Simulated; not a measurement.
# Ce2N2, PBE: a self-consistent calculation at fixed positions

Program: an electronic-structure code (development build), plane waves with its own PAW datasets. The cell is strained, with displaced atoms. It was generated, and needn't be a real material.

## Input

Lengths are in Å, energies in eV and positions fractional. Keys for the starting density, mixing and convergence are left out.

```yaml
crystal:
  lattice:
    - [-2.499107, 0.185609, 2.412696]
    - [2.552996, 0.020439, 2.466585]
    - [-0.16517, 4.880041, 0.206047]
  atoms:
    - { symbol: Ce, position: [0.004197, 0.996984, 0.998647] }
    - { symbol: Ce, position: [0.525791, 0.490744, 0.486184] }
    - { symbol: "N", position: [0.019779, 0.978261, 0.499524] }
    - { symbol: "N", position: [0.494996, 0.492021, 0.001999] }
kpoints:
  mp_grid: { grid: [5, 5, 4], shift: [0.0, 0.5, 0.0] }
magnetization:
  spin_polarized: false
scf:
  occupations: { method: fermi_dirac }
  lower_state_search: "off"
hamiltonian:
  pseudopotentials: { kind: paw }
  xc: pbe
basis:
  ecutwfc: 420
```

## Result

- Free energy: -13924.7568 eV per cell, -3481.1892 eV per atom (its zero depends on the PAW datasets)
- Energy extrapolated to zero smearing: -13924.6847 eV per cell
- Valence electrons: 34
- k-points at the start of the run: 51
- Spin: not polarised

Electrons near each atom are the smooth valence density's integral over a sphere (radii in Å: Ce 1.40, N 1.02). The spheres may overlap, only waves up to 11 Å⁻¹ are summed, and the values aren't ionic charges.

| Atom | Electrons |
|---|---|
| Ce 1 | 9.56 |
| Ce 2 | 9.57 |
| N 3 | 4.86 |
| N 4 | 4.86 |

Long-wave Fourier components of the smooth valence density, as its integral over the cell times exp(-iG·r), in electrons:

| h k l | d, Å | Re | Im |
|---|---|---|---|
| 0 0 1 | 4.859 | 0.03 | -0.71 |
| 0 1 0 | 3.547 | -0.02 | 0.11 |
| 1 0 0 | 3.457 | 0.04 | 0.17 |
| 1 0 1 | 2.971 | 2.09 | -0.06 |
| 0 1 1 | 2.885 | 1.78 | 0.14 |
| 0 1 -1 | 2.845 | 1.69 | -0.73 |
| 1 0 -1 | 2.684 | 1.03 | -0.78 |
| 1 -1 0 | 2.521 | 12.1 | -1.66 |
| 1 1 0 | 2.433 | 11.4 | -0.05 |
| 0 0 2 | 2.429 | 11.4 | 0.48 |
| 1 -1 1 | 2.303 | 0.11 | 0.83 |
| 1 1 1 | 2.254 | -0.01 | 0.18 |
| 1 -1 -1 | 2.178 | 0.18 | 1.13 |
| 1 1 -1 | 2.104 | 0.02 | 0.50 |

This state isn't known to be the ground state.
